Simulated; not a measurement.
# Cr2Se2, PBEsol: a self-consistent calculation at fixed positions

Program: an electronic-structure code (development build), plane waves with its own PAW datasets. The cell is a known structure type with other elements put in, at an estimated volume. It was generated, and needn't be a real material.

## Input

Lengths are in Å, energies in eV and positions fractional. Keys for the starting density, mixing and convergence are left out.

```yaml
crystal:
  lattice:
    - [5.31314308, 2.65657154, 2.65657154]
    - [2.65657154, 5.31314308, 2.65657154]
    - [2.65657154, 2.65657154, 5.31314308]
  atoms:
    - { symbol: Cr, position: [0.0, 0.0, 0.0], spin: 4.0 }
    - { symbol: Cr, position: [0.5, 0.5, 0.5], spin: 4.0 }
    - { symbol: Se, position: [0.25, 0.25, 0.25] }
    - { symbol: Se, position: [0.75, 0.75, 0.75] }
kpoints:
  mp_grid: { grid: [6, 6, 6], shift: [0.0, 0.0, 0.0] }
magnetization:
  spin_polarized: true
scf:
  occupations: { method: fermi_dirac, width: 0.066 }
hamiltonian:
  pseudopotentials: { kind: paw }
  xc: pbesol
basis:
  ecutwfc: 420
```

## Result

- Free energy: -17547.5027 eV per cell, -4386.8757 eV per atom (its zero depends on the PAW datasets)
- Energy extrapolated to zero smearing: -17547.4874 eV per cell
- Valence electrons: 60
- k-points at the start of the run: 32
- Spin: collinear
- Total spin moment of the cell: about 7.8 μB

Electrons near each atom are the smooth valence density's integral over a sphere (radii in Å: Cr 1.40, Se 1.40). The spheres may overlap, only waves up to 11 Å⁻¹ are summed, and the values aren't ionic charges. The spin moments are the program's own, from other spheres that don't overlap.

| Atom | Electrons | Spin moment, μB |
|---|---|---|
| Cr 1 | 13.07 | 3.54 |
| Cr 2 | 13.07 | 3.54 |
| Se 3 | 15.20 | -0.05 |
| Se 4 | 15.20 | -0.05 |

Long-wave Fourier components of the smooth valence density, as the integral over the cell of the density times exp(-iG·r), in electrons:

| h k l | d, Å | Re | Im |
|---|---|---|---|
| 0 1 1 | 3.067 | -3.07 | 0.00 |
| 2 2 2 | 3.067 | -3.07 | 0.00 |
| 1 0 1 | 3.067 | -3.07 | 0.00 |
| 1 1 0 | 3.067 | -3.07 | 0.00 |
| 1 1 2 | 2.657 | 37.2 | 0.00 |
| 1 2 1 | 2.657 | 37.2 | 0.00 |
| 2 1 1 | 2.657 | 37.2 | 0.00 |
| 2 3 3 | 1.879 | 27.0 | 0.00 |
| 1 0 -1 | 1.879 | 27.0 | 0.00 |
| 1 -1 0 | 1.879 | 27.0 | 0.00 |
| 3 2 3 | 1.879 | 27.0 | 0.00 |
| 0 1 -1 | 1.879 | 27.0 | 0.00 |
| 3 3 2 | 1.879 | 27.0 | 0.00 |
| 1 2 3 | 1.602 | -2.02 | 0.00 |

This state isn't known to be the ground state.
